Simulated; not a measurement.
# Hg2F6, r2SCAN with spin-orbit coupling: a self-consistent calculation at fixed positions

Program: an electronic-structure code (development build), plane waves with its own PAW datasets. The cell is a known structure type with other elements put in, at an estimated volume. It was generated, and needn't be a real material.

## Input

Lengths are in Å, energies in eV and positions fractional. Keys for the starting density, mixing and convergence are left out.

```yaml
crystal:
  lattice:
    - [5.28341, 0.0, 0.0]
    - [-2.641705, 1.525189, 4.564478]
    - [2.641705, -4.575568, 0.0]
  atoms:
    - { symbol: Hg, position: [0.0, 0.0, 0.0] }
    - { symbol: Hg, position: [0.5, 0.5, 0.5] }
    - { symbol: F, position: [0.1424, 0.2499, 0.3575] }
    - { symbol: F, position: [0.3575, 0.2499, 0.75] }
    - { symbol: F, position: [0.75, 0.2499, 0.1424] }
    - { symbol: F, position: [0.8576, 0.7501, 0.6425] }
    - { symbol: F, position: [0.6425, 0.7501, 0.25] }
    - { symbol: F, position: [0.25, 0.7501, 0.8576] }
kpoints:
  mp_grid: { grid: [4, 4, 4], shift: [0.0, 0.5, 0.0] }
magnetization:
  noncollinear: true
  spin_orbit: true
scf:
  occupations: { method: fermi_dirac }
hamiltonian:
  pseudopotentials: { kind: paw_fr }
  xc: r2scan
basis:
  ecutwfc: 500
```

## Result

- Free energy: -32454.4252 eV per cell, -4056.8032 eV per atom (its zero depends on the PAW datasets)
- Energy extrapolated to zero smearing: -32454.3938 eV per cell
- Valence electrons: 82
- k-points at the start of the run: 64 (the crystal's symmetry wasn't imposed)
- Spin: spinor wavefunctions, with every site's spin moment under 0.01 μB

Electrons near each atom are the smooth valence density's integral over a sphere (radii in Å: Hg 1.40, F 0.96). The spheres may overlap, only waves up to 11 Å⁻¹ are summed, and the values aren't ionic charges.

| Atom | Electrons |
|---|---|
| Hg 1 | 19.23 |
| Hg 2 | 19.22 |
| F 3 | 6.79 |
| F 4 | 6.79 |
| F 5 | 6.79 |
| F 6 | 6.79 |
| F 7 | 6.79 |
| F 8 | 6.79 |

Long-wave Fourier components of the smooth valence density, as its integral over the cell times exp(-iG·r), in electrons:

| h k l | d, Å | Re | Im |
|---|---|---|---|
| 0 1 0 | 4.564 | 0.02 | 0.00 |
| 0 1 -1 | 3.804 | 35.6 | 0.00 |
| 1 0 1 | 3.804 | 35.6 | 0.00 |
| 1 -1 0 | 3.804 | 35.6 | 0.00 |
| 0 1 1 | 2.741 | 17.1 | 0.00 |
| 1 1 0 | 2.741 | 17.1 | 0.00 |
| 1 -2 1 | 2.741 | 17.1 | 0.00 |
| 1 0 -1 | 2.642 | 8.55 | 0.00 |
| 1 -1 2 | 2.642 | 8.55 | 0.00 |
| 2 -1 1 | 2.642 | 8.55 | 0.00 |
| 1 0 2 | 2.286 | 20.2 | 0.00 |
| 1 -1 -1 | 2.286 | -20.3 | 0.00 |
| 1 1 -1 | 2.286 | 20.2 | 0.00 |
| 1 -2 2 | 2.286 | -20.3 | 0.00 |

This state isn't known to be the ground state.
